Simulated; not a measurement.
# CrHgCl6Cs2, r2SCAN: a self-consistent calculation at fixed positions

Program: an electronic-structure code (development build), plane waves with its own PAW datasets. The cell is a known structure type with other elements put in, at an estimated volume. It was generated, and needn't be a real material.

## Input

Lengths are in Å, energies in eV and positions fractional. Keys for the starting density, mixing and convergence are left out.

```yaml
crystal:
  lattice:
    - [0.0, 7.33730291, 0.0]
    - [7.33730291, 0.0, 0.0]
    - [3.66865096, 3.66865096, -5.36772243]
  atoms:
    - { symbol: Cr, position: [0.0, 0.0, 0.0] }
    - { symbol: Hg, position: [0.5, 0.5, 0.0] }
    - { symbol: Cl, position: [0.288, 0.288, 0.424] }
    - { symbol: Cl, position: [0.712, 0.712, 0.576] }
    - { symbol: Cs, position: [0.75, 0.25, 0.5] }
    - { symbol: Cs, position: [0.25, 0.75, 0.5] }
    - { symbol: Cl, position: [0.218, 0.218, 0.0] }
    - { symbol: Cl, position: [0.218, 0.782, 0.0] }
    - { symbol: Cl, position: [0.782, 0.782, 0.0] }
    - { symbol: Cl, position: [0.782, 0.218, 0.0] }
kpoints:
  mp_grid: { grid: [3, 3, 4], shift: [0.0, 0.0, 0.5] }
magnetization:
  spin_polarized: false
scf:
  occupations: { method: methfessel_paxton, width: 0.1212 }
  lower_state_search: "off"
hamiltonian:
  pseudopotentials: { kind: paw }
  xc: r2scan
basis:
  ecutwfc: 500
```

## Result

- Free energy: -35096.1726 eV per cell, -3509.6173 eV per atom (its zero depends on the PAW datasets)
- Energy extrapolated to zero smearing: -35096.1797 eV per cell
- Valence electrons: 94
- k-points at the start of the run: 12
- Spin: not polarised

Electrons near each atom are the smooth valence density's integral over a sphere (radii in Å: Cr 1.40, Hg 1.40, Cl 1.28, Cs 1.40). The spheres may overlap, only waves up to 11 Å⁻¹ are summed, and the values aren't ionic charges.

| Atom | Electrons |
|---|---|
| Cr 1 | 13.40 |
| Hg 2 | 18.69 |
| Cl 3 | 6.29 |
| Cl 4 | 6.29 |
| Cs 5 | 6.67 |
| Cs 6 | 6.67 |
| Cl 7 | 6.29 |
| Cl 8 | 6.29 |
| Cl 9 | 6.29 |
| Cl 10 | 6.29 |

Long-wave Fourier components of the smooth valence density, as its integral over the cell times exp(-iG·r), in electrons:

| h k l | d, Å | Re | Im |
|---|---|---|---|
| 0 1 1 | 6.058 | -3.14 | 0.00 |
| 1 0 1 | 6.058 | -3.14 | 0.00 |
| 0 1 0 | 6.058 | -3.14 | 0.00 |
| 1 0 0 | 6.058 | -3.14 | 0.00 |
| 0 0 1 | 5.368 | 29.6 | 0.00 |
| 1 1 1 | 5.188 | 28.7 | 0.00 |
| 1 -1 0 | 5.188 | 28.7 | 0.00 |
| 1 1 2 | 3.731 | 26.1 | 0.00 |
| 1 1 0 | 3.731 | 26.1 | 0.00 |
| 1 -1 1 | 3.731 | 26.1 | 0.00 |
| 1 -1 -1 | 3.731 | 26.1 | 0.00 |
| 0 2 1 | 3.669 | 25.5 | 0.00 |
| 2 0 1 | 3.669 | 25.5 | 0.00 |
| 0 1 2 | 3.216 | 4.82 | 0.00 |

This state isn't known to be the ground state.
